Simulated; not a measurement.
# Sb2Br6, PBEsol: a self-consistent calculation at fixed positions

Program: an electronic-structure code (development build), plane waves with its own PAW datasets. The cell is a known structure type with other elements put in, then strained and with its atoms displaced. It was generated, and needn't be a real material.

## Input

Lengths are in Å, energies in eV and positions fractional. Keys for the starting density, mixing and convergence are left out.

```yaml
crystal:
  lattice:
    - [3.222002, 5.857546, -0.031643]
    - [-3.51996, 6.029572, -0.18632]
    - [0.243382, -4.079578, 6.440688]
  atoms:
    - { symbol: Sb, position: [0.129981, 0.225594, 0.551843] }
    - { symbol: Sb, position: [0.778034, 0.860348, 0.49043] }
    - { symbol: Br, position: [0.460261, 0.027605, 0.248297] }
    - { symbol: Br, position: [0.762873, 0.442674, 0.241378] }
    - { symbol: Br, position: [0.102384, 0.653043, 0.17203] }
    - { symbol: Br, position: [0.560659, 0.921468, 0.72958] }
    - { symbol: Br, position: [0.285966, 0.544905, 0.799055] }
    - { symbol: Br, position: [0.917396, 0.261384, 0.770977] }
kpoints:
  mp_grid: { grid: [3, 3, 3], shift: [0.0, 0.0, 0.5] }
magnetization:
  spin_polarized: false
scf:
  occupations: { method: fermi_dirac, width: 0.1157 }
  lower_state_search: "off"
hamiltonian:
  pseudopotentials: { kind: paw }
  xc: pbesol
basis:
  ecutwfc: 420
```

## Result

- Free energy: -29237.6692 eV per cell, -3654.7086 eV per atom (its zero depends on the PAW datasets)
- Energy extrapolated to zero smearing: -29237.6689 eV per cell
- Valence electrons: 72
- k-points at the start of the run: 14
- Spin: not polarised

Electrons near each atom are the smooth valence density's integral over a sphere (radii in Å: Sb 1.40, Br 1.40). The spheres may overlap, only waves up to 11 Å⁻¹ are summed, and the values aren't ionic charges.

| Atom | Electrons |
|---|---|
| Sb 1 | 12.98 |
| Sb 2 | 13.14 |
| Br 3 | 6.18 |
| Br 4 | 6.07 |
| Br 5 | 5.99 |
| Br 6 | 6.09 |
| Br 7 | 6.09 |
| Br 8 | 6.10 |

Long-wave Fourier components of the smooth valence density, as its integral over the cell times exp(-iG·r), in electrons:

| h k l | d, Å | Re | Im |
|---|---|---|---|
| 0 0 1 | 6.360 | -20.1 | 3.40 |
| 1 1 -1 | 5.724 | 13.2 | 1.77 |
| 0 1 0 | 5.618 | 5.94 | -2.21 |
| 1 0 0 | 5.524 | 8.71 | 3.26 |
| 0 1 -1 | 5.204 | -20.0 | 1.39 |
| 1 1 0 | 4.962 | -18.6 | -0.89 |
| 1 0 -1 | 4.871 | -11.6 | -7.76 |
| 1 1 -2 | 3.783 | -4.24 | -1.12 |
| 1 0 1 | 3.705 | -2.15 | -3.20 |
| 0 1 1 | 3.630 | -5.15 | 4.18 |
| 1 2 -1 | 3.487 | 9.80 | -3.47 |
| 1 -1 0 | 3.365 | 4.15 | 13.3 |
| 2 1 -1 | 3.340 | 10.1 | 8.47 |
| 0 1 -2 | 3.304 | 11.6 | 1.92 |

This state isn't known to be the ground state.
